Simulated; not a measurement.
# Fe2VB2, a composed functional: a self-consistent calculation at fixed positions

Program: an electronic-structure code (development build), plane waves with its own PAW datasets. The cell is a known structure type with other elements put in, at an estimated volume. It was generated, and needn't be a real material.

## Input

Lengths are in Å, energies in eV and positions fractional. Keys for the starting density, mixing and convergence are left out.

```yaml
crystal:
  lattice:
    - [2.880619, 0.0, 0.0]
    - [1.440309, -5.422222, 0.0]
    - [0.0, 0.0, -2.816138]
  atoms:
    - { symbol: Fe, position: [0.14596, 0.70808, 0.0], spin: 4.0 }
    - { symbol: Fe, position: [0.85404, 0.29192, 0.0], spin: 4.0 }
    - { symbol: V, position: [0.5, 0.0, 0.5], spin: 2.0 }
    - { symbol: B, position: [0.7068, 0.5864, 0.5] }
    - { symbol: B, position: [0.2932, 0.4136, 0.5] }
kpoints:
  mp_grid: { grid: [6, 4, 6], shift: [0, 0, 0] }
magnetization:
  spin_polarized: true
scf:
  occupations: { method: fermi_dirac }
hamiltonian:
  pseudopotentials: { kind: paw }
  xc:
    exchange: pbe
    correlation: pbe
    exx: { coeff: 0.243, omega: 0.12 }
basis:
  ecutwfc: 420
```

## Result

- Free energy: -12181.7805 eV per cell, -2436.3561 eV per atom (its zero depends on the PAW datasets)
- Energy extrapolated to zero smearing: -12181.7670 eV per cell
- Valence electrons: 51
- k-points at the start of the run: 56
- Spin: collinear
- Total spin moment of the cell: about 4.7 μB

Electrons near each atom are the smooth valence density's integral over a sphere (radii in Å: Fe 1.40, V 1.40, B 1.15). The spheres may overlap, only waves up to 11 Å⁻¹ are summed, and the values aren't ionic charges. The spin moments are the program's own, from other spheres that don't overlap.

| Atom | Electrons | Spin moment, μB |
|---|---|---|
| Fe 1 | 16.62 | 2.19 |
| Fe 2 | 16.62 | 2.19 |
| V 3 | 12.62 | 0.39 |
| B 4 | 3.62 | -0.04 |
| B 5 | 3.62 | -0.04 |

Long-wave Fourier components of the smooth valence density, as its integral over the cell times exp(-iG·r), in electrons:

| h k l | d, Å | Re | Im |
|---|---|---|---|
| 0 1 0 | 5.422 | -0.30 | 0.00 |
| 0 0 1 | 2.816 | 11.6 | 0.00 |
| 1 0 0 | 2.784 | 4.80 | 0.00 |
| 1 1 0 | 2.784 | 4.80 | 0.00 |
| 0 2 0 | 2.711 | -9.83 | 0.00 |
| 0 1 1 | 2.499 | -10.6 | 0.00 |
| 0 1 -1 | 2.499 | -10.6 | 0.00 |
| 1 2 0 | 2.253 | -22.5 | 0.00 |
| 1 -1 0 | 2.253 | -22.5 | 0.00 |
| 1 0 1 | 1.980 | 15.9 | 0.00 |
| 1 0 -1 | 1.980 | 15.9 | 0.00 |
| 1 1 1 | 1.980 | 15.9 | 0.00 |
| 1 1 -1 | 1.980 | 15.9 | 0.00 |
| 0 2 1 | 1.953 | -20.0 | 0.00 |

This state isn't known to be the ground state.
